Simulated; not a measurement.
# Sn2Cd2S8Li4, PBEsol: a self-consistent calculation at fixed positions

Program: an electronic-structure code (development build), plane waves with its own PAW datasets. The cell is strained, with displaced atoms. It was generated, and needn't be a real material.

## Input

Lengths are in Å, energies in eV and positions fractional. Keys for the starting density, mixing and convergence are left out.

```yaml
crystal:
  lattice:
    - [8.017826, -0.036649, -0.019144]
    - [-0.032102, 6.892959, -0.021459]
    - [-0.015614, -0.019982, 6.576615]
  atoms:
    - { symbol: Sn, position: [0.492507, 0.184852, 0.803893] }
    - { symbol: Sn, position: [0.996336, 0.847368, 0.304837] }
    - { symbol: Cd, position: [0.504154, 0.848724, 0.292713] }
    - { symbol: Cd, position: [0.025879, 0.16508, 0.812082] }
    - { symbol: S, position: [0.500566, 0.198951, 0.172408] }
    - { symbol: S, position: [0.990868, 0.810756, 0.649656] }
    - { symbol: S, position: [0.517936, 0.821643, 0.703025] }
    - { symbol: S, position: [0.003928, 0.142089, 0.189796] }
    - { symbol: S, position: [0.254799, 0.336631, 0.670782] }
    - { symbol: S, position: [0.230374, 0.665582, 0.175598] }
    - { symbol: S, position: [0.724895, 0.362094, 0.687863] }
    - { symbol: S, position: [0.772961, 0.679524, 0.193577] }
    - { symbol: Li, position: [0.261994, 0.32667, 0.283739] }
    - { symbol: Li, position: [0.259048, 0.668142, 0.790743] }
    - { symbol: Li, position: [0.754704, 0.326026, 0.32989] }
    - { symbol: Li, position: [0.735749, 0.668395, 0.784458] }
kpoints:
  mp_grid: { grid: [3, 3, 3], shift: [0.5, 0.0, 0.5] }
magnetization:
  spin_polarized: false
scf:
  occupations: { method: gaussian, width: 0.0192 }
  lower_state_search: "off"
hamiltonian:
  pseudopotentials: { kind: paw }
  xc: pbesol
basis:
  ecutwfc: 420
```

## Result

- Free energy: -36170.8589 eV per cell, -2260.6787 eV per atom (its zero depends on the PAW datasets)
- Energy extrapolated to zero smearing: -36170.8589 eV per cell
- Valence electrons: 128
- k-points at the start of the run: 14
- Spin: not polarised

Electrons near each atom are the smooth valence density's integral over a sphere (radii in Å: Sn 1.40, Cd 1.40, S 1.32, Li 1.40). The spheres may overlap, only waves up to 11 Å⁻¹ are summed, and the values aren't ionic charges.

| Atom | Electrons |
|---|---|
| Sn 1 | 12.37 |
| Sn 2 | 12.79 |
| Cd 3 | 18.68 |
| Cd 4 | 18.74 |
| S 5 | 5.37 |
| S 6 | 5.39 |
| S 7 | 5.28 |
| S 8 | 5.53 |
| S 9 | 5.42 |
| S 10 | 5.32 |
| S 11 | 5.36 |
| S 12 | 5.44 |
| Li 13 | 2.92 |
| Li 14 | 2.80 |
| Li 15 | 2.76 |
| Li 16 | 3.23 |

Long-wave Fourier components of the smooth valence density, as the integral over the cell of the density times exp(-iG·r), in electrons:

| h k l | d, Å | Re | Im |
|---|---|---|---|
| 1 0 0 | 8.018 | -0.30 | -2.07 |
| 0 1 0 | 6.893 | 25.0 | -0.68 |
| 0 0 1 | 6.577 | 0.93 | -0.89 |
| 1 -1 0 | 5.251 | 6.87 | 5.43 |
| 1 1 0 | 5.203 | -2.89 | -7.76 |
| 1 0 -1 | 5.097 | -0.21 | -10.6 |
| 1 0 1 | 5.073 | 5.03 | 5.58 |
| 0 1 -1 | 4.773 | -35.0 | -8.66 |
| 0 1 1 | 4.744 | 36.6 | -18.6 |
| 1 -1 1 | 4.106 | 3.65 | 10.2 |
| 1 -1 -1 | 4.100 | 0.42 | -6.88 |
| 1 1 -1 | 4.096 | -1.47 | -6.26 |
| 1 1 1 | 4.065 | 4.43 | 2.23 |
| 2 0 0 | 4.009 | 41.7 | -5.60 |

This state isn't known to be the ground state.
